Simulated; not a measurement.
# CoSb2S2, PBE +U with spin-orbit coupling: a self-consistent calculation at fixed positions

Program: an electronic-structure code (development build), plane waves with its own PAW datasets. The cell is a crystal's, with a point defect. It was generated, and needn't be a real material.

## Input

Lengths are in Å, energies in eV and positions fractional. Keys for the starting density, mixing and convergence are left out.

```yaml
crystal:
  lattice:
    - [4.921656, 0.053269, -0.040096]
    - [0.063971, 5.843348, -0.105335]
    - [-0.029688, -0.064944, 3.583825]
  atoms:
    - { symbol: Co, position: [0.301905, 0.998033, 0.027732], spin: 3, spin_axis: [0.99991, 0.01082, -0.00815] }
    - { symbol: Sb, position: [0.068385, 0.398747, 0.004288] }
    - { symbol: Sb, position: [0.964026, 0.900231, 0.532426] }
    - { symbol: S, position: [0.428617, 0.629945, 0.978817] }
    - { symbol: S, position: [0.543269, 0.140479, 0.503917] }
kpoints:
  mp_grid: { grid: [4, 3, 5], shift: [0.5, 0.5, 0.5] }
magnetization:
  noncollinear: true
  spin_orbit: true
scf:
  occupations: { method: fermi_dirac }
hamiltonian:
  pseudopotentials: { kind: paw_fr }
  xc: pbe
  hubbard:
    projectors: all-electron-ortho-atomic
    sites: [{ species: Co, l: d, u_eff: 3.31 }]
basis:
  ecutwfc: 420
```

## Result

- Free energy: -19901.9889 eV per cell, -3980.3978 eV per atom (its zero depends on the PAW datasets)
- Energy extrapolated to zero smearing: -19901.9460 eV per cell
- Valence electrons: 59
- k-points at the start of the run: 60
- Spin: spinor wavefunctions
- Total spin moment of the cell: about (0.8, 0.1, -0.1) μB

Electrons near each atom are the smooth valence density's integral over a sphere (radii in Å: Co 1.39, Sb 1.40, S 1.32). The spheres may overlap, only waves up to 11 Å⁻¹ are summed, and the values aren't ionic charges. The spin moments are the program's own, under a smooth weight round each atom that overlaps its neighbours', so an atom can show some of a neighbour's spin and they needn't add up to the total.

| Atom | Electrons | Spin moment (x, y, z), μB |
|---|---|---|
| Co 1 | 17.15 | 0.86, 0.14, -0.13 |
| Sb 2 | 13.14 | -0.02, -0.01, 0.00 |
| Sb 3 | 13.11 | -0.02, -0.01, 0.00 |
| S 4 | 5.44 | 0.04, 0.01, -0.01 |
| S 5 | 5.39 | 0.03, 0.00, 0.00 |

Eigenvalues of the Hubbard occupation matrices (spin and orbital together):

- Co 1 3d: 0.30 0.50 0.77 0.81 0.84 0.93 0.94 0.95 0.96 0.96

Long-wave Fourier components of the smooth valence density, as its integral over the cell times exp(-iG·r), in electrons:

| h k l | d, Å | Re | Im |
|---|---|---|---|
| 0 1 0 | 5.840 | 15.3 | -0.09 |
| 1 0 0 | 4.920 | 9.31 | -17.3 |
| 1 1 0 | 3.803 | -5.66 | -5.67 |
| 1 -1 0 | 3.724 | -1.89 | -6.84 |
| 0 0 1 | 3.582 | 13.6 | -0.10 |
| 0 1 -1 | 3.103 | -3.99 | -5.61 |
| 0 1 1 | 3.006 | -6.40 | -7.08 |
| 0 2 0 | 2.920 | 17.1 | 11.8 |
| 1 0 -1 | 2.918 | -1.65 | -20.7 |
| 1 0 1 | 2.874 | -6.39 | -16.9 |
| 1 1 -1 | 2.655 | -10.6 | -23.3 |
| 1 -1 1 | 2.596 | -13.7 | 4.14 |
| 1 -1 -1 | 2.567 | -11.0 | -0.42 |
| 1 1 1 | 2.562 | -16.5 | -18.3 |

This state isn't known to be the ground state.
